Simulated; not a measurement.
# O2N4H8C2, PBE: a self-consistent calculation at fixed positions

Program: an electronic-structure code (development build), plane waves with its own PAW datasets. The cell is strained, with displaced atoms. It was generated, and needn't be a real material.

## Input

Lengths are in Å, energies in eV and positions fractional. Keys for the starting density, mixing and convergence are left out.

```yaml
crystal:
  lattice:
    - [5.404503, -0.000137, 0.004038]
    - [-0.000137, 5.437107, 0.012783]
    - [0.003392, 0.010739, 4.562305]
  atoms:
    - { symbol: O, position: [0.993023, 0.501084, 0.574917] }
    - { symbol: O, position: [0.501291, 0.002674, 0.398512] }
    - { symbol: "N", position: [0.159061, 0.634322, 0.19451] }
    - { symbol: "N", position: [0.645522, 0.879014, 0.793268] }
    - { symbol: "N", position: [0.846931, 0.357916, 0.185614] }
    - { symbol: "N", position: [0.345202, 0.157004, 0.825579] }
    - { symbol: H, position: [0.252664, 0.744149, 0.307663] }
    - { symbol: H, position: [0.743435, 0.750129, 0.715133] }
    - { symbol: H, position: [0.73831, 0.232171, 0.317355] }
    - { symbol: H, position: [0.248749, 0.249163, 0.720158] }
    - { symbol: H, position: [0.144664, 0.640312, 0.964508] }
    - { symbol: H, position: [0.627046, 0.862652, 0.040472] }
    - { symbol: H, position: [0.855086, 0.360689, 0.947308] }
    - { symbol: H, position: [0.354131, 0.170189, 0.026836] }
    - { symbol: C, position: [0.999954, 0.497398, 0.324684] }
    - { symbol: C, position: [0.497478, 0.997692, 0.675323] }
kpoints:
  mp_grid: { grid: [4, 4, 4], shift: [0.5, 0.5, 0.0] }
magnetization:
  spin_polarized: false
scf:
  occupations: { method: fermi_dirac }
  lower_state_search: "off"
hamiltonian:
  pseudopotentials: { kind: paw }
  xc: pbe
basis:
  ecutwfc: 420
```

## Result

- Free energy: -3298.9950 eV per cell, -206.1872 eV per atom (its zero depends on the PAW datasets)
- Energy extrapolated to zero smearing: -3298.9950 eV per cell
- Valence electrons: 48
- k-points at the start of the run: 32
- Spin: not polarised

Electrons near each atom are the smooth valence density's integral over a sphere (radii in Å: O 0.95, N 1.02, H 0.66, C 1.06). The spheres may overlap, only waves up to 11 Å⁻¹ are summed, and the values aren't ionic charges.

| Atom | Electrons |
|---|---|
| O 1 | 6.22 |
| O 2 | 6.00 |
| N 3 | 5.81 |
| N 4 | 5.96 |
| N 5 | 5.63 |
| N 6 | 5.84 |
| H 7 | 1.11 |
| H 8 | 1.08 |
| H 9 | 0.83 |
| H 10 | 1.29 |
| H 11 | 0.89 |
| H 12 | 0.76 |
| H 13 | 0.83 |
| H 14 | 1.15 |
| C 15 | 6.56 |
| C 16 | 6.14 |

Long-wave Fourier components of the smooth valence density, as its integral over the cell times exp(-iG·r), in electrons:

| h k l | d, Å | Re | Im |
|---|---|---|---|
| 0 1 0 | 5.437 | -0.13 | -1.02 |
| 1 0 0 | 5.404 | -0.43 | -0.14 |
| 0 0 1 | 4.562 | -3.39 | -0.68 |
| 1 -1 0 | 3.833 | -22.3 | 0.42 |
| 1 1 0 | 3.833 | -22.1 | 0.67 |
| 0 1 1 | 3.503 | 0.55 | 7.00 |
| 1 0 1 | 3.489 | -0.80 | -7.78 |
| 0 1 -1 | 3.487 | -0.03 | -8.98 |
| 1 0 -1 | 3.484 | -0.21 | 6.04 |
| 1 1 1 | 2.941 | 6.55 | -9.16 |
| 1 -1 -1 | 2.938 | 7.05 | -10.4 |
| 1 -1 1 | 2.932 | 7.06 | 9.93 |
| 1 1 -1 | 2.928 | 6.77 | 9.36 |
| 0 2 0 | 2.719 | 7.55 | 0.01 |

This state isn't known to be the ground state.
